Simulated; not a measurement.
# PCuGa3, a composed functional: a self-consistent calculation at fixed positions

Program: an electronic-structure code (development build), plane waves with its own PAW datasets. The cell is a known structure type with other elements put in, at an estimated volume. It was generated, and needn't be a real material.

## Input

Lengths are in Å, energies in eV and positions fractional. Keys for the starting density, mixing and convergence are left out.

```yaml
crystal:
  lattice:
    - [0.0, 3.97085, 0.0]
    - [3.97085, 0.0, 0.0]
    - [1.985425, 1.985425, -4.983399]
  atoms:
    - { symbol: P, position: [0.1352, 0.1352, 0.7296] }
    - { symbol: Cu, position: [0.52181, 0.52181, 0.95638] }
    - { symbol: Ga, position: [0.884, 0.384, 0.232] }
    - { symbol: Ga, position: [0.384, 0.884, 0.232] }
    - { symbol: Ga, position: [0.75099, 0.75099, 0.49802] }
kpoints:
  mp_grid: { grid: [3, 3, 3], shift: [0, 0, 0] }
magnetization:
  spin_polarized: false
scf:
  occupations: { method: fermi_dirac }
hamiltonian:
  pseudopotentials: { kind: paw }
  xc:
    exchange: pbe
    correlation: pbe
    exx: { coeff: 0.239, omega: 0.159 }
basis:
  ecutwfc: 420
```

## Result

The hybrid ran on the mesh above. Its free energy and density were then corrected to a 5×5×4 mesh, by adding the change that a PBE run showed between the two meshes.

- Free energy: -18727.9641 eV per cell, -3745.5928 eV per atom (its zero depends on the PAW datasets)
- Valence electrons: 63
- k-points at the start of the run: 6
- Spin: not polarised

Electrons near each atom are the smooth valence density's integral over a sphere (radii in Å: P 1.39, Cu 1.40, Ga 1.40). The spheres may overlap, only waves up to 11 Å⁻¹ are summed, and the values aren't ionic charges.

| Atom | Electrons |
|---|---|
| P 1 | 4.05 |
| Cu 2 | 18.73 |
| Ga 3 | 12.16 |
| Ga 4 | 12.16 |
| Ga 5 | 12.33 |

Long-wave Fourier components of the smooth valence density, as its integral over the cell times exp(-iG·r), in electrons:

| h k l | d, Å | Re | Im |
|---|---|---|---|
| 0 0 1 | 4.983 | 7.38 | -14.2 |
| 0 1 0 | 3.689 | -13.9 | 10.3 |
| 0 1 1 | 3.689 | -13.9 | -10.3 |
| 1 0 0 | 3.689 | -13.9 | 10.3 |
| 1 0 1 | 3.689 | -13.9 | -10.3 |
| 1 1 1 | 2.808 | 6.88 | 0.00 |
| 1 -1 0 | 2.808 | 6.89 | 0.00 |
| 0 1 2 | 2.548 | -13.3 | 3.47 |
| 0 1 -1 | 2.548 | -13.3 | -3.47 |
| 1 0 2 | 2.548 | -13.3 | 3.47 |
| 1 0 -1 | 2.548 | -13.3 | -3.47 |
| 0 0 2 | 2.492 | 2.66 | 3.27 |
| 1 1 0 | 2.446 | 2.70 | -20.2 |
| 1 1 2 | 2.446 | 2.70 | 20.2 |

This state isn't known to be the ground state.
